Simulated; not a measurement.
# Gd2ZnMoF6, r2SCAN: a self-consistent calculation at fixed positions

Program: an electronic-structure code (development build), plane waves with its own PAW datasets. The cell is a known structure type with other elements put in, then strained and with its atoms displaced. It was generated, and needn't be a real material.

## Input

Lengths are in Å, energies in eV and positions fractional. Keys for the starting density, mixing and convergence are left out.

```yaml
crystal:
  lattice:
    - [-0.027789, 5.758697, -0.088273]
    - [5.620811, -0.027789, 0.059081]
    - [2.754282, 2.928547, -4.090713]
  atoms:
    - { symbol: Gd, position: [0.732653, 0.223806, 0.544333] }
    - { symbol: Gd, position: [0.251356, 0.755265, 0.493788] }
    - { symbol: Zn, position: [0.989957, 0.011502, 0.022722] }
    - { symbol: Mo, position: [0.483195, 0.484942, 0.053658] }
    - { symbol: F, position: [0.253387, 0.239216, 0.488798] }
    - { symbol: F, position: [0.740784, 0.783659, 0.498524] }
    - { symbol: F, position: [0.309113, 0.258952, 0.980942] }
    - { symbol: F, position: [0.195703, 0.708012, 0.992248] }
    - { symbol: F, position: [0.689079, 0.800525, 0.974034] }
    - { symbol: F, position: [0.804916, 0.30835, 0.965502] }
kpoints:
  mp_grid: { grid: [4, 4, 5], shift: [0.5, 0.5, 0.0] }
magnetization:
  spin_polarized: false
scf:
  occupations: { method: fermi_dirac, width: 0.1368 }
  lower_state_search: standard
hamiltonian:
  pseudopotentials: { kind: paw }
  xc: r2scan
basis:
  ecutwfc: 500
```

## Result

- Free energy: -31829.7931 eV per cell, -3182.9793 eV per atom (its zero depends on the PAW datasets)
- Energy extrapolated to zero smearing: -31829.5788 eV per cell
- Valence electrons: 104
- k-points at the start of the run: 40
- Spin: not polarised

Electrons near each atom are the smooth valence density's integral over a sphere (radii in Å: Gd 1.40, Zn 1.40, Mo 1.40, F 0.96). The spheres may overlap, only waves up to 11 Å⁻¹ are summed, and the values aren't ionic charges.

| Atom | Electrons |
|---|---|
| Gd 1 | 15.89 |
| Gd 2 | 15.88 |
| Zn 3 | 11.65 |
| Mo 4 | 13.93 |
| F 5 | 6.90 |
| F 6 | 6.77 |
| F 7 | 6.83 |
| F 8 | 6.76 |
| F 9 | 6.88 |
| F 10 | 6.80 |

Long-wave Fourier components of the smooth valence density, as its integral over the cell times exp(-iG·r), in electrons:

| h k l | d, Å | Re | Im |
|---|---|---|---|
| 1 0 1 | 4.771 | -4.73 | 1.58 |
| 0 1 0 | 4.671 | 1.56 | -1.73 |
| 1 0 0 | 4.635 | -3.09 | -0.64 |
| 0 1 1 | 4.582 | -2.44 | 0.15 |
| 0 0 1 | 4.074 | 5.46 | 1.21 |
| 1 -1 0 | 4.040 | 3.70 | 4.32 |
| 1 1 1 | 4.003 | 4.04 | -1.63 |
| 1 -1 1 | 2.922 | 23.5 | -5.62 |
| 2 0 1 | 2.878 | 30.7 | -2.97 |
| 1 1 2 | 2.865 | 23.1 | -7.67 |
| 1 1 0 | 2.846 | 23.3 | 5.75 |
| 1 -1 -1 | 2.818 | 23.2 | 7.66 |
| 0 2 1 | 2.810 | 26.2 | -2.14 |
| 1 0 2 | 2.486 | 4.62 | 0.25 |

This state isn't known to be the ground state.
